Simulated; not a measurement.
# Rh3B2Nd, a composed functional: a self-consistent calculation at fixed positions

Program: an electronic-structure code (development build), plane waves with its own PAW datasets. The cell matches entry 1510784 of the Crystallography Open Database, at 1.001 times its volume per atom.

## Input

Lengths are in Å, energies in eV and positions fractional. Keys for the starting density, mixing and convergence are left out.

```yaml
crystal:
  lattice:
    - [5.444069, 0.0, 0.0]
    - [-2.722035, 4.714706, 0.0]
    - [0.0, 0.0, 3.118613]
  atoms:
    - { symbol: Rh, position: [0.5, 0.0, 0.5] }
    - { symbol: Rh, position: [0.5, 0.5, 0.5] }
    - { symbol: Rh, position: [0.0, 0.5, 0.5] }
    - { symbol: B, position: [0.3333, 0.6667, 0.0] }
    - { symbol: B, position: [0.6666, 0.3333, 0.0] }
    - { symbol: Nd, position: [0.0, 0.0, 0.0] }
kpoints:
  mp_grid: { grid: [4, 4, 6], shift: [0.0, 0.0, 0.0] }
magnetization:
  spin_polarized: false
scf:
  occupations: { method: tetrahedron }
  lower_state_search: standard
hamiltonian:
  pseudopotentials: { kind: paw }
  xc: { exchange: r2scan, correlation: pbe }
basis:
  ecutwfc: 500
```

## Result

- Free energy: -26903.0820 eV per cell, -4483.8470 eV per atom (its zero depends on the PAW datasets)
- Valence electrons: 71
- k-points at the start of the run: 28
- Spin: not polarised

Electrons near each atom are the smooth valence density's integral over a sphere (radii in Å: Rh 1.40, B 1.15, Nd 1.40). The spheres may overlap, only waves up to 11 Å⁻¹ are summed, and the values aren't ionic charges.

| Atom | Electrons |
|---|---|
| Rh 1 | 16.64 |
| Rh 2 | 16.64 |
| Rh 3 | 16.64 |
| B 4 | 3.00 |
| B 5 | 3.00 |
| Nd 6 | 11.62 |

Long-wave Fourier components of the smooth valence density, as its integral over the cell times exp(-iG·r), in electrons:

| h k l | d, Å | Re | Im |
|---|---|---|---|
| 0 1 0 | 4.715 | -6.21 | 0.00 |
| 1 0 0 | 4.715 | -6.21 | 0.00 |
| 1 -1 0 | 4.715 | -6.21 | 0.00 |
| 0 0 1 | 3.119 | -23.4 | 0.00 |
| 1 1 0 | 2.722 | -2.02 | 0.00 |
| 1 -2 0 | 2.722 | -2.02 | 0.00 |
| 2 -1 0 | 2.722 | -2.02 | 0.00 |
| 0 1 1 | 2.601 | 13.6 | 0.00 |
| 0 1 -1 | 2.601 | 13.6 | 0.00 |
| 1 0 1 | 2.601 | 13.6 | 0.00 |
| 1 0 -1 | 2.601 | 13.6 | 0.00 |
| 1 -1 1 | 2.601 | 13.6 | 0.00 |
| 1 -1 -1 | 2.601 | 13.6 | 0.00 |
| 0 2 0 | 2.357 | 28.7 | 0.00 |

This state isn't known to be the ground state.
